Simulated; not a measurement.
# Pt2Gd, PBE0: a self-consistent calculation at fixed positions

Program: an electronic-structure code (development build), plane waves with its own PAW datasets. The cell is a known structure type with other elements put in, at an estimated volume. It was generated, and needn't be a real material.

## Input

Lengths are in Å, energies in eV and positions fractional. Keys for the starting density, mixing and convergence are left out.

```yaml
crystal:
  lattice:
    - [0.0, 4.270673, 0.0]
    - [4.270673, 0.0, 0.0]
    - [2.135337, 2.135337, -4.971982]
  atoms:
    - { symbol: Pt, position: [0.75, 0.25, 0.5] }
    - { symbol: Pt, position: [0.25, 0.75, 0.5] }
    - { symbol: Gd, position: [0.0, 0.0, 0.0] }
kpoints:
  mp_grid: { grid: [3, 3, 2], shift: [0, 0, 0] }
magnetization:
  spin_polarized: false
scf:
  occupations: { method: fermi_dirac, width: 0.056 }
hamiltonian:
  pseudopotentials: { kind: paw }
  xc: pbe0
basis:
  ecutwfc: 420
```

## Result

The hybrid ran on the mesh above. Its free energy and density were then corrected to a 5×5×4 mesh, by adding the change that a PBE run showed between the two meshes.

- Free energy: -34369.0920 eV per cell, -11456.3640 eV per atom (its zero depends on the PAW datasets)
- Valence electrons: 54
- Spin: not polarised

Electrons near each atom are the smooth valence density's integral over a sphere (radii in Å: Pt 1.40, Gd 1.40). The spheres may overlap, only waves up to 11 Å⁻¹ are summed, and the values aren't ionic charges.

| Atom | Electrons |
|---|---|
| Pt 1 | 16.74 |
| Pt 2 | 16.74 |
| Gd 3 | 15.77 |

Long-wave Fourier components of the smooth valence density, as the integral over the cell of the density times exp(-iG·r), in electrons:

| h k l | d, Å | Re | Im |
|---|---|---|---|
| 0 0 1 | 4.972 | -15.7 | 0.00 |
| 0 1 1 | 3.924 | 12.7 | 0.00 |
| 1 0 1 | 3.924 | 12.7 | 0.00 |
| 0 1 0 | 3.924 | 12.7 | 0.00 |
| 1 0 0 | 3.924 | 12.8 | 0.00 |
| 1 1 1 | 3.020 | -11.1 | 0.00 |
| 1 -1 0 | 3.020 | -11.1 | 0.00 |
| 0 1 2 | 2.619 | 9.42 | 0.00 |
| 0 1 -1 | 2.619 | 9.42 | 0.00 |
| 1 0 2 | 2.619 | 9.42 | 0.00 |
| 1 0 -1 | 2.619 | 9.42 | 0.00 |
| 1 1 0 | 2.581 | 27.9 | 0.00 |
| 1 1 2 | 2.581 | 27.9 | 0.00 |
| 1 -1 1 | 2.581 | 27.9 | 0.00 |

A later search on this cell and these settings reached a lower state, so the state above isn't the ground state. Spin polarisation was switched off, and a magnetic state may lie much lower.
